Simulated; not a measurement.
# La2Pt2Si4, PBE: a self-consistent calculation at fixed positions

Program: an electronic-structure code (development build), plane waves with its own PAW datasets. The cell is a known structure type with other elements put in, then strained and with its atoms displaced. It was generated, and needn't be a real material.

## Input

Lengths are in Å, energies in eV and positions fractional. Keys for the starting density, mixing and convergence are left out.

```yaml
crystal:
  lattice:
    - [4.354932, 0.007716, -0.006511]
    - [2.162424, -8.44053, -0.061979]
    - [0.006435, -0.029773, -4.273372]
  atoms:
    - { symbol: La, position: [0.150503, 0.791227, 0.750728] }
    - { symbol: La, position: [0.867625, 0.235207, 0.269739] }
    - { symbol: Pt, position: [0.301227, 0.387273, 0.743142] }
    - { symbol: Pt, position: [0.693979, 0.621378, 0.185518] }
    - { symbol: Si, position: [0.688396, 0.502037, 0.753059] }
    - { symbol: Si, position: [0.29543, 0.484741, 0.229594] }
    - { symbol: Si, position: [0.440104, 0.097589, 0.697723] }
    - { symbol: Si, position: [0.501596, 0.94403, 0.257445] }
kpoints:
  mp_grid: { grid: [4, 2, 4], shift: [0.5, 0.0, 0.0] }
magnetization:
  spin_polarized: false
scf:
  occupations: { method: fermi_dirac, width: 0.0102 }
  lower_state_search: "off"
hamiltonian:
  pseudopotentials: { kind: paw }
  xc: pbe
basis:
  ecutwfc: 420
```

## Result

- Free energy: -40095.2231 eV per cell, -5011.9029 eV per atom (its zero depends on the PAW datasets)
- Energy extrapolated to zero smearing: -40095.2218 eV per cell
- Valence electrons: 74
- k-points at the start of the run: 16
- Spin: not polarised

Electrons near each atom are the smooth valence density's integral over a sphere (radii in Å: La 1.40, Pt 1.40, Si 1.40). The spheres may overlap, only waves up to 11 Å⁻¹ are summed, and the values aren't ionic charges.

| Atom | Electrons |
|---|---|
| La 1 | 8.22 |
| La 2 | 8.31 |
| Pt 3 | 17.59 |
| Pt 4 | 17.39 |
| Si 5 | 4.43 |
| Si 6 | 4.13 |
| Si 7 | 3.45 |
| Si 8 | 3.33 |

Long-wave Fourier components of the smooth valence density, as its integral over the cell times exp(-iG·r), in electrons:

| h k l | d, Å | Re | Im |
|---|---|---|---|
| 0 1 0 | 8.444 | -22.4 | -0.69 |
| 0 0 1 | 4.273 | 3.62 | 1.04 |
| 0 2 0 | 4.222 | -2.42 | 1.50 |
| 1 0 0 | 4.221 | -6.73 | -1.40 |
| 1 1 0 | 4.213 | -2.61 | -1.59 |
| 0 1 1 | 3.834 | 2.83 | 4.34 |
| 0 1 -1 | 3.791 | -11.3 | 5.59 |
| 1 -1 0 | 3.450 | 13.8 | -0.01 |
| 1 2 0 | 3.438 | 16.1 | -0.11 |
| 0 2 1 | 3.024 | -20.9 | -3.16 |
| 1 1 1 | 3.010 | -23.0 | -3.35 |
| 1 0 -1 | 3.004 | -25.4 | 4.44 |
| 1 0 1 | 3.002 | 22.8 | 3.80 |
| 1 1 -1 | 2.991 | 20.0 | -4.68 |

This state isn't known to be the ground state.
